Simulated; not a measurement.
# CdRuC2O6HSiGaCa, a composed functional: a self-consistent calculation at fixed positions

Program: an electronic-structure code (development build), plane waves with its own PAW datasets. The cell is a stack of two films. It was generated, and needn't be a real material.

## Input

Lengths are in Å, energies in eV and positions fractional. Keys for the starting density, mixing and convergence are left out.

```yaml
crystal:
  lattice:
    - [6.03408, -0.00121, 3.5e-05]
    - [-1.616878, -4.079499, 0.000477]
    - [4.3e-05, -0.000872, 7.309221]
  atoms:
    - { symbol: Cd, position: [0.281473, 0.700013, 0.246658] }
    - { symbol: Ru, position: [0.689456, 0.439311, 0.489652] }
    - { symbol: C, position: [0.957289, 0.010276, 0.347156] }
    - { symbol: C, position: [0.601957, 0.381583, 0.091769] }
    - { symbol: O, position: [0.13485, 0.347934, 0.087928] }
    - { symbol: O, position: [0.050124, 0.58371, 0.386457] }
    - { symbol: O, position: [0.140821, 0.935842, 0.087515] }
    - { symbol: O, position: [0.40347, 0.045116, 0.349722] }
    - { symbol: O, position: [0.501172, 0.810007, 0.053884] }
    - { symbol: O, position: [0.415154, 0.480015, 0.348931] }
    - { symbol: H, position: [0.982291, 0.989938, 0.914156] }
    - { symbol: Si, position: [0.198014, 0.659728, 0.606345] }
    - { symbol: Ga, position: [0.405928, 0.211601, 0.6878] }
    - { symbol: Ca, position: [0.800316, 0.881032, 0.643825] }
kpoints:
  mp_grid: { grid: [3, 5, 3], shift: [0.5, 0.0, 0.0] }
magnetization:
  spin_polarized: false
scf:
  occupations: { method: fermi_dirac }
  lower_state_search: "off"
hamiltonian:
  pseudopotentials: { kind: paw }
  xc: { exchange: r2scan, correlation: pbe }
basis:
  ecutwfc: 500
```

## Result

- Free energy: -24293.6644 eV per cell, -1735.2617 eV per atom (its zero depends on the PAW datasets)
- Energy extrapolated to zero smearing: -24293.5286 eV per cell
- Valence electrons: 108
- k-points at the start of the run: 23
- Spin: not polarised

Electrons near each atom are the smooth valence density's integral over a sphere (radii in Å: Cd 1.40, Ru 1.40, C 1.06, O 0.95, H 0.66, Si 1.40, Ga 1.40, Ca 1.40). The spheres may overlap, only waves up to 11 Å⁻¹ are summed, and the values aren't ionic charges.

| Atom | Electrons |
|---|---|
| Cd 1 | 22.69 |
| Ru 2 | 15.63 |
| C 3 | 3.03 |
| C 4 | 2.80 |
| O 5 | 5.50 |
| O 6 | 6.04 |
| O 7 | 5.45 |
| O 8 | 5.97 |
| O 9 | 5.52 |
| O 10 | 5.94 |
| H 11 | 0.47 |
| Si 12 | 3.58 |
| Ga 13 | 12.29 |
| Ca 14 | 9.15 |

Long-wave Fourier components of the smooth valence density, as its integral over the cell times exp(-iG·r), in electrons:

| h k l | d, Å | Re | Im |
|---|---|---|---|
| 0 0 1 | 7.309 | -20.7 | -24.7 |
| 1 0 0 | 5.610 | -15.6 | -18.6 |
| 1 0 1 | 4.450 | -16.7 | -14.6 |
| 1 0 -1 | 4.450 | 27.3 | -12.4 |
| 1 -1 0 | 4.094 | -4.70 | -10.0 |
| 0 1 0 | 4.080 | -8.83 | 7.75 |
| 0 0 2 | 3.655 | -5.54 | -11.2 |
| 1 -1 -1 | 3.572 | -12.6 | -2.39 |
| 1 -1 1 | 3.571 | 9.94 | 35.1 |
| 0 1 1 | 3.563 | 28.6 | 16.1 |
| 0 1 -1 | 3.562 | -6.90 | -6.10 |
| 1 0 2 | 3.062 | 4.78 | 24.8 |
| 1 0 -2 | 3.062 | 5.18 | 21.2 |
| 2 -1 0 | 2.853 | 8.20 | 23.2 |

This state isn't known to be the ground state.
